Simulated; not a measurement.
# Si3HDy2Au4, PBE: a self-consistent calculation at fixed positions

Program: an electronic-structure code (development build), plane waves with its own PAW datasets. The cell is a crystal's, with a point defect. It was generated, and needn't be a real material.

## Input

Lengths are in Å, energies in eV and positions fractional. Keys for the starting density, mixing and convergence are left out.

```yaml
crystal:
  lattice:
    - [-1.987707, 1.963137, 4.993548]
    - [4.189477, 0.043517, 0.070873]
    - [2.07474, 6.389641, -5.165258]
  atoms:
    - { symbol: Si, position: [0.108443, 0.412109, 0.32827] }
    - { symbol: Si, position: [0.573407, 0.394311, 0.801848] }
    - { symbol: H, position: [0.421997, 0.605029, 0.185022] }
    - { symbol: Si, position: [0.926604, 0.588856, 0.705916] }
    - { symbol: Dy, position: [0.989037, 0.976561, 0.013948] }
    - { symbol: Dy, position: [0.48788, 0.983341, 0.489393] }
    - { symbol: Au, position: [0.104936, 0.266252, 0.615148] }
    - { symbol: Au, position: [0.611605, 0.257272, 0.11288] }
    - { symbol: Au, position: [0.373892, 0.759938, 0.871363] }
    - { symbol: Au, position: [0.88682, 0.79019, 0.371744] }
kpoints:
  mp_grid: { grid: [4, 5, 3], shift: [0.0, 0.5, 0.0] }
magnetization:
  spin_polarized: false
scf:
  occupations: { method: fermi_dirac }
  lower_state_search: "off"
hamiltonian:
  pseudopotentials: { kind: paw }
  xc: pbe
basis:
  ecutwfc: 420
```

## Result

- Free energy: -75727.2204 eV per cell, -7572.7220 eV per atom (its zero depends on the PAW datasets)
- Energy extrapolated to zero smearing: -75726.4243 eV per cell
- Valence electrons: 129
- k-points at the start of the run: 31
- Spin: not polarised

Electrons near each atom are the smooth valence density's integral over a sphere (radii in Å: Si 1.40, H 0.66, Dy 1.40, Au 1.40). The spheres may overlap, only waves up to 11 Å⁻¹ are summed, and the values aren't ionic charges.

| Atom | Electrons |
|---|---|
| Si 1 | 3.60 |
| Si 2 | 3.73 |
| H 3 | 0.48 |
| Si 4 | 3.78 |
| Dy 5 | 17.85 |
| Dy 6 | 17.89 |
| Au 7 | 18.20 |
| Au 8 | 17.91 |
| Au 9 | 18.07 |
| Au 10 | 18.02 |

Long-wave Fourier components of the smooth valence density, as its integral over the cell times exp(-iG·r), in electrons:

| h k l | d, Å | Re | Im |
|---|---|---|---|
| 0 0 1 | 7.832 | -0.93 | -0.06 |
| 1 0 0 | 5.148 | 2.56 | -0.21 |
| 1 0 -1 | 5.066 | -29.0 | 5.10 |
| 0 1 0 | 3.917 | 26.4 | 2.71 |
| 0 0 2 | 3.916 | 27.3 | 0.81 |
| 1 -1 -1 | 3.824 | 25.2 | -1.95 |
| 1 0 1 | 3.804 | 19.1 | 1.29 |
| 0 1 1 | 3.720 | -1.06 | -4.78 |
| 1 0 -2 | 3.707 | -2.94 | 3.97 |
| 1 -1 0 | 3.618 | -0.67 | 0.54 |
| 0 1 -1 | 3.321 | -0.85 | 5.57 |
| 1 -1 -2 | 3.279 | 0.78 | 2.04 |
| 0 1 2 | 2.989 | -17.7 | 3.42 |
| 1 -1 1 | 2.924 | -16.6 | -10.9 |

This state isn't known to be the ground state.
